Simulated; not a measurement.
# Ti2Cl2O2, r2SCAN +U: a self-consistent calculation at fixed positions

Program: an electronic-structure code (development build), plane waves with its own PAW datasets. The cell matches entry 1538554 of the Crystallography Open Database, at 0.973 times its volume per atom.

## Input

Lengths are in Å, energies in eV and positions fractional. Keys for the starting density, mixing and convergence are left out.

```yaml
crystal:
  lattice:
    - [3.75489125, 0.0, 0.0]
    - [0.0, 3.34868929, 0.0]
    - [0.0, 0.0, 7.95561392]
  atoms:
    - { symbol: Ti, position: [0.0, 0.5, 0.122], spin: 1.0 }
    - { symbol: Ti, position: [0.5, 0.0, 0.878], spin: -1.0 }
    - { symbol: Cl, position: [0.0, 0.0, 0.32] }
    - { symbol: Cl, position: [0.5, 0.5, 0.68] }
    - { symbol: O, position: [0.0, 0.0, 0.935] }
    - { symbol: O, position: [0.5, 0.5, 0.065] }
kpoints:
  mp_grid: { grid: [5, 5, 3], shift: [0.5, 0.0, 0.0] }
magnetization:
  spin_polarized: true
scf:
  occupations: { method: methfessel_paxton, width: 0.0506 }
hamiltonian:
  pseudopotentials: { kind: paw }
  xc: r2scan
  hubbard:
    projectors: all-electron-ortho-atomic
    sites:
      - { species: Ti, l: d, u_eff: 4.81 }
      - { species: O, l: p, u_eff: 6.95 }
basis:
  ecutwfc: 500
```

## Result

- Free energy: -8312.9014 eV per cell, -1385.4836 eV per atom (its zero depends on the PAW datasets)
- Energy extrapolated to zero smearing: -8312.9014 eV per cell
- Valence electrons: 50
- k-points at the start of the run: 18
- Spin: collinear
- Total spin moment of the cell: about 0.0 μB

Electrons near each atom are the smooth valence density's integral over a sphere (radii in Å: Ti 1.40, Cl 1.28, O 0.95). The spheres may overlap, only waves up to 11 Å⁻¹ are summed, and the values aren't ionic charges. The spin moments are the program's own, from other spheres that don't overlap.

| Atom | Electrons | Spin moment, μB |
|---|---|---|
| Ti 1 | 11.31 | 0.70 |
| Ti 2 | 11.31 | -0.70 |
| Cl 3 | 6.39 | 0.00 |
| Cl 4 | 6.39 | 0.00 |
| O 5 | 5.96 | 0.03 |
| O 6 | 5.96 | -0.03 |

Long-wave Fourier components of the smooth valence density, as its integral over the cell times exp(-iG·r), in electrons:

| h k l | d, Å | Re | Im |
|---|---|---|---|
| 0 0 1 | 7.956 | 20.9 | 0.00 |
| 0 0 2 | 3.978 | 1.73 | 0.00 |
| 1 0 1 | 3.396 | 0.00 | -14.3 |
| 1 0 -1 | 3.396 | 0.00 | 14.3 |
| 0 1 1 | 3.086 | 0.00 | 7.08 |
| 0 1 -1 | 3.086 | 0.00 | -7.08 |
| 1 0 2 | 2.731 | 0.00 | -2.34 |
| 1 0 -2 | 2.731 | 0.00 | 2.34 |
| 0 0 3 | 2.652 | -0.15 | 0.00 |
| 0 1 2 | 2.562 | 0.00 | 22.6 |
| 0 1 -2 | 2.562 | 0.00 | -22.6 |
| 1 1 0 | 2.499 | 0.97 | 0.00 |
| 1 -1 0 | 2.499 | 0.97 | 0.00 |
| 1 1 1 | 2.384 | -3.27 | 0.00 |

This state isn't known to be the ground state.
